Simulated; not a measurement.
# PrO6C3H3, r2SCAN: a self-consistent calculation at fixed positions

Program: an electronic-structure code (development build), plane waves with its own PAW datasets. The cell matches entry 7004548 of the Crystallography Open Database, at 1.003 times its volume per atom.

## Input

Lengths are in Å, energies in eV and positions fractional. Keys for the starting density, mixing and convergence are left out.

```yaml
crystal:
  lattice:
    - [5.32302591, 3.07325359, 1.36169033]
    - [-5.32302591, 3.07325359, 1.36169033]
    - [0.0, -6.14649718, 1.36169033]
  atoms:
    - { symbol: Pr, position: [0.4832, 0.4833, 0.4832] }
    - { symbol: O, position: [0.3673, 0.3673, 0.7706] }
    - { symbol: O, position: [0.7706, 0.3673, 0.3673] }
    - { symbol: O, position: [0.3673, 0.7706, 0.3673] }
    - { symbol: O, position: [0.0705, 0.0705, 0.8155] }
    - { symbol: O, position: [0.8155, 0.0705, 0.0705] }
    - { symbol: O, position: [0.0705, 0.8155, 0.0705] }
    - { symbol: C, position: [0.097, 0.0969, 0.6381] }
    - { symbol: C, position: [0.6381, 0.097, 0.0969] }
    - { symbol: C, position: [0.0969, 0.6381, 0.097] }
    - { symbol: H, position: [0.8992, 0.8993, 0.3891] }
    - { symbol: H, position: [0.3891, 0.8992, 0.8993] }
    - { symbol: H, position: [0.8993, 0.3891, 0.8992] }
kpoints:
  mp_grid: { grid: [5, 5, 5], shift: [0.5, 0.5, 0.5] }
magnetization:
  spin_polarized: false
scf:
  occupations: { method: cold, width: 0.0548 }
  lower_state_search: standard
hamiltonian:
  pseudopotentials: { kind: paw }
  xc: r2scan
basis:
  ecutwfc: 500
```

## Result

- Free energy: -11163.6702 eV per cell, -858.7439 eV per atom (its zero depends on the PAW datasets)
- Energy extrapolated to zero smearing: -11163.6629 eV per cell
- Valence electrons: 64
- k-points at the start of the run: 63
- Spin: not polarised

Electrons near each atom are the smooth valence density's integral over a sphere (radii in Å: Pr 1.40, O 0.95, C 1.06, H 0.66). The spheres may overlap, only waves up to 11 Å⁻¹ are summed, and the values aren't ionic charges.

| Atom | Electrons |
|---|---|
| Pr 1 | 10.22 |
| O 2 | 6.00 |
| O 3 | 6.00 |
| O 4 | 6.00 |
| O 5 | 6.00 |
| O 6 | 6.00 |
| O 7 | 6.00 |
| C 8 | 5.77 |
| C 9 | 5.77 |
| C 10 | 5.77 |
| H 11 | 1.12 |
| H 12 | 1.12 |
| H 13 | 1.12 |

Long-wave Fourier components of the smooth valence density, as its integral over the cell times exp(-iG·r), in electrons:

| h k l | d, Å | Re | Im |
|---|---|---|---|
| 1 -1 0 | 5.323 | 7.25 | 0.00 |
| 0 1 -1 | 5.323 | 7.25 | -0.01 |
| 1 0 -1 | 5.323 | 7.25 | 0.00 |
| 0 1 0 | 3.735 | 0.98 | -3.44 |
| 1 0 0 | 3.735 | 0.98 | -3.45 |
| 0 0 1 | 3.735 | 0.98 | -3.45 |
| 1 -2 1 | 3.073 | -8.02 | 1.77 |
| 2 -1 -1 | 3.073 | -8.02 | -1.76 |
| 1 1 -2 | 3.073 | -8.02 | 1.76 |
| 1 1 -1 | 3.057 | -5.01 | 16.3 |
| 1 -1 1 | 3.057 | -5.01 | 16.3 |
| 1 -1 -1 | 3.057 | -5.01 | -16.3 |
| 2 -2 0 | 2.662 | 14.5 | 0.01 |
| 0 2 -2 | 2.662 | 14.5 | -0.01 |

This state isn't known to be the ground state.
